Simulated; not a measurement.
# Pb2Au4, a composed functional: a self-consistent calculation at fixed positions

Program: an electronic-structure code (development build), plane waves with its own PAW datasets. The cell is strained, with displaced atoms. It was generated, and needn't be a real material.

## Input

Lengths are in Å, energies in eV and positions fractional. Keys for the starting density, mixing and convergence are left out.

```yaml
crystal:
  lattice:
    - [-0.096424, 4.122276, 4.138748]
    - [3.939252, -0.00464, 4.046964]
    - [3.973778, 4.065018, -0.039166]
  atoms:
    - { symbol: Pb, position: [0.991035, 0.990067, 0.058894] }
    - { symbol: Pb, position: [0.245458, 0.252749, 0.262244] }
    - { symbol: Au, position: [0.610773, 0.638787, 0.628983] }
    - { symbol: Au, position: [0.12209, 0.621742, 0.58386] }
    - { symbol: Au, position: [0.624231, 0.646847, 0.103714] }
    - { symbol: Au, position: [0.694593, 0.100251, 0.597757] }
kpoints:
  mp_grid: { grid: [2, 2, 2], shift: [0, 0, 0] }
magnetization:
  spin_polarized: false
scf:
  occupations: { method: cold, width: 0.0614 }
hamiltonian:
  pseudopotentials: { kind: paw }
  xc: { preset: r2scan0, exx: 0.313 }
basis:
  ecutwfc: 500
```

## Result

The hybrid ran on the mesh above. Its free energy and density were then corrected to a 4×4×4 mesh, by adding the change that an r2SCAN run showed between the two meshes.

- Free energy: -76474.3815 eV per cell, -12745.7303 eV per atom (its zero depends on the PAW datasets)
- Valence electrons: 104
- k-points at the start of the run: 8
- Spin: not polarised

Electrons near each atom are the smooth valence density's integral over a sphere (radii in Å: Pb 1.40, Au 1.40). The spheres may overlap, only waves up to 11 Å⁻¹ are summed, and the values aren't ionic charges.

| Atom | Electrons |
|---|---|
| Pb 1 | 11.93 |
| Pb 2 | 11.90 |
| Au 3 | 17.85 |
| Au 4 | 17.90 |
| Au 5 | 17.84 |
| Au 6 | 17.91 |

Long-wave Fourier components of the smooth valence density, as its integral over the cell times exp(-iG·r), in electrons:

| h k l | d, Å | Re | Im |
|---|---|---|---|
| 1 0 0 | 4.795 | -6.29 | 14.8 |
| 0 0 1 | 4.706 | -15.4 | 4.32 |
| 0 1 0 | 4.653 | -7.68 | 15.9 |
| 1 1 1 | 4.644 | -8.23 | -15.7 |
| 1 1 0 | 4.111 | 1.56 | 0.55 |
| 1 0 1 | 4.095 | -9.34 | -2.65 |
| 0 1 1 | 4.003 | -2.60 | -2.08 |
| 2 1 1 | 2.920 | 13.3 | -11.9 |
| 1 0 -1 | 2.915 | 12.0 | 2.68 |
| 1 -1 0 | 2.884 | 15.9 | 10.3 |
| 0 1 -1 | 2.883 | 13.7 | 3.22 |
| 1 1 2 | 2.841 | 11.0 | 0.60 |
| 1 2 1 | 2.823 | 13.2 | 0.80 |
| 2 1 0 | 2.506 | 16.5 | 27.3 |

This state isn't known to be the ground state.
